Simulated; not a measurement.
# Se4Li2In2, PBE: a self-consistent calculation at fixed positions

Program: an electronic-structure code (development build), plane waves with its own PAW datasets. The cell is a known structure type with other elements put in, then strained and with its atoms displaced. It was generated, and needn't be a real material.

## Input

Lengths are in Å, energies in eV and positions fractional. Keys for the starting density, mixing and convergence are left out.

```yaml
crystal:
  lattice:
    - [1.742099, 3.126132, 0.05442]
    - [-1.910417, 3.22331, 0.047135]
    - [0.028213, 0.227066, 13.58809]
  atoms:
    - { symbol: Se, position: [0.350628, 0.33129, 0.144639] }
    - { symbol: Se, position: [0.641369, 0.644069, 0.625381] }
    - { symbol: Se, position: [0.39122, 0.344123, 0.349432] }
    - { symbol: Se, position: [0.621111, 0.690846, 0.896937] }
    - { symbol: Li, position: [0.950297, 0.02261, 0.011543] }
    - { symbol: Li, position: [0.979704, 0.977764, 0.498846] }
    - { symbol: In, position: [0.959042, 0.029354, 0.249062] }
    - { symbol: In, position: [0.954415, 0.014834, 0.753626] }
kpoints:
  mp_grid: { grid: [6, 6, 2], shift: [0.0, 0.0, 0.5] }
magnetization:
  spin_polarized: false
scf:
  occupations: { method: fermi_dirac }
  lower_state_search: "off"
hamiltonian:
  pseudopotentials: { kind: paw }
  xc: pbe
basis:
  ecutwfc: 420
```

## Result

- Free energy: -33483.2135 eV per cell, -4185.4017 eV per atom (its zero depends on the PAW datasets)
- Energy extrapolated to zero smearing: -33483.1978 eV per cell
- Valence electrons: 96
- k-points at the start of the run: 36
- Spin: not polarised

Electrons near each atom are the smooth valence density's integral over a sphere (radii in Å: Se 1.40, Li 1.40, In 1.40). The spheres may overlap, only waves up to 11 Å⁻¹ are summed, and the values aren't ionic charges.

| Atom | Electrons |
|---|---|
| Se 1 | 15.36 |
| Se 2 | 15.11 |
| Se 3 | 15.48 |
| Se 4 | 15.04 |
| Li 5 | 2.75 |
| Li 6 | 2.55 |
| In 7 | 12.01 |
| In 8 | 11.36 |

Long-wave Fourier components of the smooth valence density, as the integral over the cell of the density times exp(-iG·r), in electrons:

| h k l | d, Å | Re | Im |
|---|---|---|---|
| 0 0 1 | 13.583 | 2.28 | -4.72 |
| 0 0 2 | 6.791 | -21.8 | -0.78 |
| 0 0 3 | 4.527 | 4.32 | 12.0 |
| 0 0 4 | 3.396 | -21.4 | 3.75 |
| 0 1 0 | 3.238 | -3.63 | -2.16 |
| 1 1 0 | 3.170 | 6.75 | 3.06 |
| 0 1 1 | 3.158 | -26.6 | 2.99 |
| 0 1 -1 | 3.141 | 30.9 | -1.02 |
| 1 1 1 | 3.110 | 26.5 | -1.05 |
| 1 0 0 | 3.092 | -11.9 | 5.20 |
| 1 1 -1 | 3.065 | -33.5 | -0.84 |
| 1 0 1 | 3.028 | -23.7 | 1.19 |
| 1 0 -1 | 3.002 | 23.0 | -3.16 |
| 0 1 2 | 2.936 | -10.7 | 12.1 |

This state isn't known to be the ground state.
